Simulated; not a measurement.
# LuCs2F6Ga, PBEsol with spin-orbit coupling: a self-consistent calculation at fixed positions

Program: an electronic-structure code (development build), plane waves with its own PAW datasets. The cell is a known structure type with other elements put in, then strained and with its atoms displaced. It was generated, and needn't be a real material.

## Input

Lengths are in Å, energies in eV and positions fractional. Keys for the starting density, mixing and convergence are left out.

```yaml
crystal:
  lattice:
    - [3.2461, 5.621979, -0.009958]
    - [-3.362784, 5.689347, -0.048288]
    - [0.031197, -0.02737, 5.227543]
  atoms:
    - { symbol: Lu, position: [0.978433, 0.014214, 0.479058] }
    - { symbol: Cs, position: [0.339369, 0.372472, 0.243427] }
    - { symbol: Cs, position: [0.697224, 0.641952, 0.748598] }
    - { symbol: F, position: [0.114586, 0.133596, 0.781311] }
    - { symbol: F, position: [0.723299, 0.133308, 0.720692] }
    - { symbol: F, position: [0.098598, 0.752745, 0.717865] }
    - { symbol: F, position: [0.241155, 0.902667, 0.240608] }
    - { symbol: F, position: [0.849996, 0.860435, 0.282849] }
    - { symbol: F, position: [0.892006, 0.265781, 0.254907] }
    - { symbol: Ga, position: [0.038761, 0.923717, 0.005615] }
kpoints:
  mp_grid: { grid: [3, 3, 4], shift: [0.0, 0.0, 0.5] }
magnetization:
  noncollinear: true
  spin_orbit: true
scf:
  occupations: { method: fermi_dirac, width: 0.0149 }
hamiltonian:
  pseudopotentials: { kind: paw_fr }
  xc: pbesol
basis:
  ecutwfc: 420
```

## Result

- Free energy: -34360.3013 eV per cell, -3436.0301 eV per atom (its zero depends on the PAW datasets)
- Energy extrapolated to zero smearing: -34360.3013 eV per cell
- Valence electrons: 98
- k-points at the start of the run: 18
- Spin: spinor wavefunctions, with every site's spin moment under 0.01 μB

Electrons near each atom are the smooth valence density's integral over a sphere (radii in Å: Lu 1.40, Cs 1.40, F 0.96, Ga 1.40). The spheres may overlap, only waves up to 11 Å⁻¹ are summed, and the values aren't ionic charges.

| Atom | Electrons |
|---|---|
| Lu 1 | 24.54 |
| Cs 2 | 6.68 |
| Cs 3 | 6.68 |
| F 4 | 6.73 |
| F 5 | 6.77 |
| F 6 | 6.85 |
| F 7 | 6.88 |
| F 8 | 6.81 |
| F 9 | 6.78 |
| Ga 10 | 13.38 |

Long-wave Fourier components of the smooth valence density, as its integral over the cell times exp(-iG·r), in electrons:

| h k l | d, Å | Re | Im |
|---|---|---|---|
| 0 1 0 | 5.756 | 41.7 | 2.71 |
| 1 0 0 | 5.655 | 46.1 | 2.18 |
| 1 1 0 | 5.655 | 42.3 | 4.11 |
| 0 0 1 | 5.227 | -12.2 | -3.41 |
| 0 1 -1 | 3.900 | -9.04 | 7.07 |
| 1 1 -1 | 3.858 | -11.1 | -0.09 |
| 1 0 1 | 3.848 | -13.7 | -10.1 |
| 0 1 1 | 3.841 | -12.5 | 1.79 |
| 1 0 -1 | 3.829 | -6.47 | -5.60 |
| 1 1 1 | 3.819 | -9.71 | -5.12 |
| 1 -1 0 | 3.304 | 27.9 | -4.01 |
| 1 2 0 | 3.304 | 24.0 | 2.24 |
| 2 1 0 | 3.246 | 26.4 | -1.85 |
| 0 2 0 | 2.878 | 10.1 | 5.15 |

This state isn't known to be the ground state.
